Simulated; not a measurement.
# NiAs, PBE +U: a self-consistent calculation at fixed positions

Program: an electronic-structure code (development build), plane waves with its own PAW datasets. The cell is a known structure type with other elements put in, at an estimated volume. It was generated, and needn't be a real material.

## Input

Lengths are in Å, energies in eV and positions fractional. Keys for the starting density, mixing and convergence are left out.

```yaml
crystal:
  lattice:
    - [0.0, 2.69717829, 2.69717829]
    - [2.69717829, 0.0, 2.69717829]
    - [2.69717829, 2.69717829, 0.0]
  atoms:
    - { symbol: Ni, position: [0.0, 0.0, 0.0], spin: 3.0 }
    - { symbol: As, position: [0.25, 0.25, 0.25] }
kpoints:
  mp_grid: { grid: [6, 6, 6], shift: [0.0, 0.0, 0.0] }
magnetization:
  spin_polarized: true
scf:
  occupations: { method: gaussian, width: 0.0158 }
hamiltonian:
  pseudopotentials: { kind: paw }
  xc: pbe
  hubbard:
    projectors: all-electron-ortho-atomic
    sites: [{ species: Ni, l: d, u_eff: 6.61 }]
basis:
  ecutwfc: 420
```

## Result

- Free energy: -10692.7937 eV per cell, -5346.3969 eV per atom (its zero depends on the PAW datasets)
- Energy extrapolated to zero smearing: -10692.7937 eV per cell
- Valence electrons: 33
- k-points at the start of the run: 112 (the crystal's symmetry wasn't imposed)
- Spin: collinear
- Total spin moment of the cell: about 0.6 μB

Electrons near each atom are the smooth valence density's integral over a sphere (radii in Å: Ni 1.38, As 1.40). The spheres may overlap, only waves up to 11 Å⁻¹ are summed, and the values aren't ionic charges. The spin moments are the program's own, from other spheres that don't overlap.

| Atom | Electrons | Spin moment, μB |
|---|---|---|
| Ni 1 | 17.76 | 0.81 |
| As 2 | 14.13 | -0.13 |

Eigenvalues of the Hubbard occupation matrices (spin up; spin down):

- Ni 1 3d: 0.94 0.94 0.97 0.98 0.98; 0.15 0.92 0.92 0.98 0.98

Long-wave Fourier components of the smooth valence density, as the integral over the cell of the density times exp(-iG·r), in electrons:

| h k l | d, Å | Re | Im |
|---|---|---|---|
| 0 0 1 | 3.114 | 13.8 | -10.3 |
| 0 1 0 | 3.114 | 13.9 | -10.2 |
| 1 0 0 | 3.114 | 13.8 | -10.3 |
| 1 1 1 | 3.114 | 13.8 | 10.3 |
| 0 1 1 | 2.697 | 3.58 | 0.03 |
| 1 0 1 | 2.697 | 3.58 | -0.03 |
| 1 1 0 | 2.697 | 3.58 | 0.03 |
| 0 1 -1 | 1.907 | 16.9 | -0.02 |
| 1 0 -1 | 1.907 | 16.8 | 0.00 |
| 1 1 2 | 1.907 | 16.8 | 0.00 |
| 1 -1 0 | 1.907 | 16.9 | 0.02 |
| 1 2 1 | 1.907 | 16.9 | -0.02 |
| 2 1 1 | 1.907 | 16.8 | 0.00 |
| 0 1 2 | 1.627 | 8.52 | 5.67 |

This state isn't known to be the ground state.
